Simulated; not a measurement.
# Cu5Gd, r2SCAN +U: a self-consistent calculation at fixed positions

Program: an electronic-structure code (development build), plane waves with its own PAW datasets. The cell is a known structure type with other elements put in, at an estimated volume. It was generated, and needn't be a real material.

## Input

Lengths are in Å, energies in eV and positions fractional. Keys for the starting density, mixing and convergence are left out.

```yaml
crystal:
  lattice:
    - [0.0, 3.51283683, 3.51283683]
    - [3.51283683, 0.0, 3.51283683]
    - [3.51283683, 3.51283683, 0.0]
  atoms:
    - { symbol: Cu, position: [0.625, 0.625, 0.625] }
    - { symbol: Cu, position: [0.125, 0.625, 0.625] }
    - { symbol: Cu, position: [0.625, 0.625, 0.125] }
    - { symbol: Cu, position: [0.625, 0.125, 0.625] }
    - { symbol: Cu, position: [0.25, 0.25, 0.25] }
    - { symbol: Gd, position: [0.0, 0.0, 0.0] }
kpoints:
  mp_grid: { grid: [5, 5, 5], shift: [0.0, 0.0, 0.0] }
magnetization:
  spin_polarized: true
scf:
  occupations: { method: fermi_dirac }
hamiltonian:
  pseudopotentials: { kind: paw }
  xc: r2scan
  hubbard:
    projectors: atomic
    sites:
      - { species: Cu, l: d, u_eff: 2.15 }
      - { species: Gd, l: f, u_eff: 5.02 }
basis:
  ecutwfc: 500
```

## Result

- Free energy: -42502.3082 eV per cell, -7083.7180 eV per atom (its zero depends on the PAW datasets)
- Energy extrapolated to zero smearing: -42502.2519 eV per cell
- Valence electrons: 113
- k-points at the start of the run: 10
- Spin: collinear
- Total spin moment of the cell: about 7.8 μB

Electrons near each atom are the smooth valence density's integral over a sphere (radii in Å: Cu 1.40, Gd 1.40). The spheres may overlap, only waves up to 11 Å⁻¹ are summed, and the values aren't ionic charges. The spin moments are the program's own, from other spheres that don't overlap.

| Atom | Electrons | Spin moment, μB |
|---|---|---|
| Cu 1 | 18.81 | 0.05 |
| Cu 2 | 18.81 | 0.05 |
| Cu 3 | 18.81 | 0.05 |
| Cu 4 | 18.81 | 0.05 |
| Cu 5 | 18.21 | 0.03 |
| Gd 6 | 15.60 | 7.15 |

Long-wave Fourier components of the smooth valence density, as its integral over the cell times exp(-iG·r), in electrons:

| h k l | d, Å | Re | Im |
|---|---|---|---|
| 1 1 1 | 4.056 | -10.2 | -6.75 |
| 0 0 1 | 4.056 | -10.2 | 6.75 |
| 0 1 0 | 4.056 | -10.2 | 6.75 |
| 1 0 0 | 4.056 | -10.2 | 6.75 |
| 0 1 1 | 3.513 | -3.87 | 0.00 |
| 1 0 1 | 3.513 | -3.87 | 0.00 |
| 1 1 0 | 3.513 | -3.87 | 0.00 |
| 1 1 2 | 2.484 | 21.8 | 0.00 |
| 1 2 1 | 2.484 | 21.8 | 0.00 |
| 1 -1 0 | 2.484 | 21.8 | 0.00 |
| 2 1 1 | 2.484 | 21.8 | 0.00 |
| 0 1 -1 | 2.484 | 21.8 | 0.00 |
| 1 0 -1 | 2.484 | 21.8 | 0.00 |
| 0 1 2 | 2.118 | 23.9 | 28.7 |

This state isn't known to be the ground state.
